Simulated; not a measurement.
# Ga4Cl7H4, PBE: a self-consistent calculation at fixed positions

Program: an electronic-structure code (development build), plane waves with its own PAW datasets. The cell is a crystal's, with a point defect. It was generated, and needn't be a real material.

## Input

Lengths are in Å, energies in eV and positions fractional. Keys for the starting density, mixing and convergence are left out.

```yaml
crystal:
  lattice:
    - [6.252155, -0.023683, 0.015353]
    - [3.148858, -5.988398, -0.028813]
    - [0.587787, -0.062745, -9.84278]
  atoms:
    - { symbol: Ga, position: [0.280097, 0.799604, 0.431242] }
    - { symbol: Ga, position: [0.961501, 0.736641, 0.079166] }
    - { symbol: Ga, position: [0.656237, 0.268782, 0.572413] }
    - { symbol: Ga, position: [0.056922, 0.323099, 0.914679] }
    - { symbol: Cl, position: [0.93079, 0.784683, 0.417925] }
    - { symbol: Cl, position: [0.241837, 0.780451, 0.080416] }
    - { symbol: Cl, position: [0.760969, 0.219292, 0.925934] }
    - { symbol: Cl, position: [0.458235, 0.63933, 0.639224] }
    - { symbol: Cl, position: [0.933877, 0.625506, 0.858586] }
    - { symbol: Cl, position: [0.554259, 0.369978, 0.348377] }
    - { symbol: Cl, position: [0.071786, 0.37729, 0.154312] }
    - { symbol: H, position: [0.408236, 0.874475, 0.367851] }
    - { symbol: H, position: [0.722018, 0.855993, 0.136038] }
    - { symbol: H, position: [0.615423, 0.083173, 0.622093] }
    - { symbol: H, position: [0.278089, 0.106129, 0.861079] }
kpoints:
  mp_grid: { grid: [3, 3, 2], shift: [0.0, 0.0, 0.5] }
magnetization:
  spin_polarized: false
scf:
  occupations: { method: fermi_dirac }
  lower_state_search: "off"
hamiltonian:
  pseudopotentials: { kind: paw }
  xc: pbe
basis:
  ecutwfc: 420
```

## Result

- Free energy: -22757.0064 eV per cell, -1517.1338 eV per atom (its zero depends on the PAW datasets)
- Energy extrapolated to zero smearing: -22756.9530 eV per cell
- Valence electrons: 105
- k-points at the start of the run: 9
- Spin: not polarised

Electrons near each atom are the smooth valence density's integral over a sphere (radii in Å: Ga 1.40, Cl 1.28, H 0.66). The spheres may overlap, only waves up to 11 Å⁻¹ are summed, and the values aren't ionic charges.

| Atom | Electrons |
|---|---|
| Ga 1 | 12.31 |
| Ga 2 | 12.91 |
| Ga 3 | 12.14 |
| Ga 4 | 12.84 |
| Cl 5 | 6.19 |
| Cl 6 | 6.46 |
| Cl 7 | 6.23 |
| Cl 8 | 6.23 |
| Cl 9 | 6.53 |
| Cl 10 | 6.19 |
| Cl 11 | 6.25 |
| H 12 | 0.86 |
| H 13 | 0.74 |
| H 14 | 0.71 |
| H 15 | 0.66 |

Long-wave Fourier components of the smooth valence density, as its integral over the cell times exp(-iG·r), in electrons:

| h k l | d, Å | Re | Im |
|---|---|---|---|
| 0 0 1 | 9.844 | 4.85 | -3.53 |
| 0 1 0 | 5.976 | -13.7 | 6.79 |
| 1 1 0 | 5.548 | 15.5 | 7.67 |
| 1 0 0 | 5.517 | 16.7 | 0.00 |
| 0 1 1 | 5.136 | 9.86 | -7.17 |
| 0 1 -1 | 5.081 | -22.7 | 0.26 |
| 1 1 1 | 4.955 | -21.7 | -2.91 |
| 0 0 2 | 4.922 | 27.8 | 4.51 |
| 1 0 1 | 4.907 | 24.9 | -5.55 |
| 1 0 -1 | 4.723 | 43.7 | 2.39 |
| 1 1 -1 | 4.721 | -36.0 | 0.80 |
| 0 1 2 | 3.822 | 8.76 | 4.76 |
| 1 1 2 | 3.790 | 22.7 | -0.86 |
| 0 1 -2 | 3.776 | -2.19 | 3.38 |

This state isn't known to be the ground state.
